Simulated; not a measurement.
# Bi2Ni2, a composed functional: a self-consistent calculation at fixed positions

Program: an electronic-structure code (development build), plane waves with its own PAW datasets. The cell is a crystal's, with a point defect. It was generated, and needn't be a real material.

## Input

Lengths are in Å, energies in eV and positions fractional. Keys for the starting density, mixing and convergence are left out.

```yaml
crystal:
  lattice:
    - [4.554607, 0.010198, -0.006049]
    - [-2.268471, 3.992235, -0.013987]
    - [-0.007565, -0.024565, 5.716758]
  atoms:
    - { symbol: Bi, position: [0.356507, 0.711446, 0.225436] }
    - { symbol: Bi, position: [0.592861, 0.307196, 0.715777] }
    - { symbol: Ni, position: [0.028382, 0.982475, 0.960665] }
    - { symbol: Ni, position: [0.011048, 0.036904, 0.513373] }
kpoints:
  mp_grid: { grid: [5, 5, 3], shift: [0.0, 0.5, 0.5] }
magnetization:
  spin_polarized: false
scf:
  occupations: { method: gaussian, width: 0.0179 }
  lower_state_search: "off"
hamiltonian:
  pseudopotentials: { kind: paw }
  xc:
    exchange: { pbe: { weight: 1.0, kappa: 0.722, mu: 0.1637 } }
    correlation: pbe
basis:
  ecutwfc: 420
```

## Result

- Free energy: -36223.8868 eV per cell, -9055.9717 eV per atom (its zero depends on the PAW datasets)
- Energy extrapolated to zero smearing: -36223.8858 eV per cell
- Valence electrons: 66
- k-points at the start of the run: 38
- Spin: not polarised

Electrons near each atom are the smooth valence density's integral over a sphere (radii in Å: Bi 1.40, Ni 1.38). The spheres may overlap, only waves up to 11 Å⁻¹ are summed, and the values aren't ionic charges.

| Atom | Electrons |
|---|---|
| Bi 1 | 12.67 |
| Bi 2 | 12.76 |
| Ni 3 | 17.25 |
| Ni 4 | 17.27 |

Long-wave Fourier components of the smooth valence density, as its integral over the cell times exp(-iG·r), in electrons:

| h k l | d, Å | Re | Im |
|---|---|---|---|
| 0 0 1 | 5.717 | -1.17 | 5.31 |
| 0 1 0 | 3.997 | 23.9 | -1.49 |
| 1 0 0 | 3.965 | 15.5 | -6.13 |
| 1 -1 0 | 3.950 | 21.1 | -3.75 |
| 0 1 -1 | 3.289 | -15.7 | 4.07 |
| 1 0 -1 | 3.268 | 10.6 | -6.38 |
| 0 1 1 | 3.263 | 16.1 | 11.4 |
| 1 -1 1 | 3.253 | 14.4 | 4.39 |
| 1 0 1 | 3.248 | -10.3 | -0.58 |
| 1 -1 -1 | 3.247 | -16.7 | -11.2 |
| 0 0 2 | 2.858 | 10.8 | -1.32 |
| 0 1 -2 | 2.334 | 26.3 | -6.82 |
| 1 0 -2 | 2.326 | 28.5 | -7.82 |
| 1 -1 2 | 2.318 | 26.6 | 4.62 |

This state isn't known to be the ground state.
